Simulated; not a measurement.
# GdO3, PBEsol: a self-consistent calculation at fixed positions

Program: an electronic-structure code (development build), plane waves with its own PAW datasets. The system is an isolated atom, molecule or cluster in a periodic box.

## Input

Lengths are in Å, energies in eV and positions fractional. Keys for the starting density, mixing and convergence are left out.

```yaml
crystal:
  lattice:
    - [9.881759, 0.0, 0.0]
    - [0.0, 9.256371, 0.0]
    - [0.0, 0.0, 11.312742]
  atoms:
    - { symbol: Gd, position: [0.538996898, 0.41038629, 0.46998831] }
    - { symbol: O, position: [0.384414117, 0.58961371, 0.45291128] }
    - { symbol: O, position: [0.532616244, 0.454319934, 0.664211593] }
    - { symbol: O, position: [0.615585883, 0.570952782, 0.335788407] }
kpoints:
  mp_grid: { grid: [1, 1, 1], shift: [0.0, 0.0, 0.0] }
magnetization:
  spin_polarized: false
scf:
  occupations: { method: gaussian, width: 0.0766 }
  lower_state_search: "off"
hamiltonian:
  pseudopotentials: { kind: paw }
  xc: pbesol
basis:
  ecutwfc: 420
```

## Result

- Free energy: -10894.6938 eV per cell, -2723.6734 eV per atom (its zero depends on the PAW datasets)
- Energy extrapolated to zero smearing: -10894.6063 eV per cell
- Valence electrons: 36
- k-points at the start of the run: 1
- Spin: not polarised

Electrons near each atom are the smooth valence density's integral over a sphere (radii in Å: Gd 1.40, O 0.95). The spheres may overlap, only waves up to 11 Å⁻¹ are summed, and the values aren't ionic charges.

| Atom | Electrons |
|---|---|
| Gd 1 | 15.86 |
| O 2 | 5.25 |
| O 3 | 5.29 |
| O 4 | 5.27 |

Long-wave Fourier components of the smooth valence density, as its integral over the cell times exp(-iG·r), in electrons:

| h k l | d, Å | Re | Im |
|---|---|---|---|
| 0 0 1 | 11.313 | -28.2 | -4.78 |
| 1 0 0 | 9.882 | -30.8 | 5.15 |
| 0 1 0 | 9.256 | -30.1 | -4.25 |
| 1 0 1 | 7.442 | 26.2 | 0.32 |
| 1 0 -1 | 7.442 | 22.4 | -5.41 |
| 0 1 1 | 7.164 | 26.4 | 8.09 |
| 0 1 -1 | 7.164 | 20.2 | 0.88 |
| 1 1 0 | 6.755 | 28.5 | 0.70 |
| 1 -1 0 | 6.755 | 23.1 | -9.71 |
| 1 1 1 | 5.800 | -27.1 | -4.14 |
| 1 1 -1 | 5.800 | -19.3 | -1.62 |
| 1 -1 1 | 5.800 | -16.4 | 4.58 |
| 1 -1 -1 | 5.800 | -17.6 | 10.1 |
| 0 0 2 | 5.656 | 12.8 | 8.44 |

This state isn't known to be the ground state.
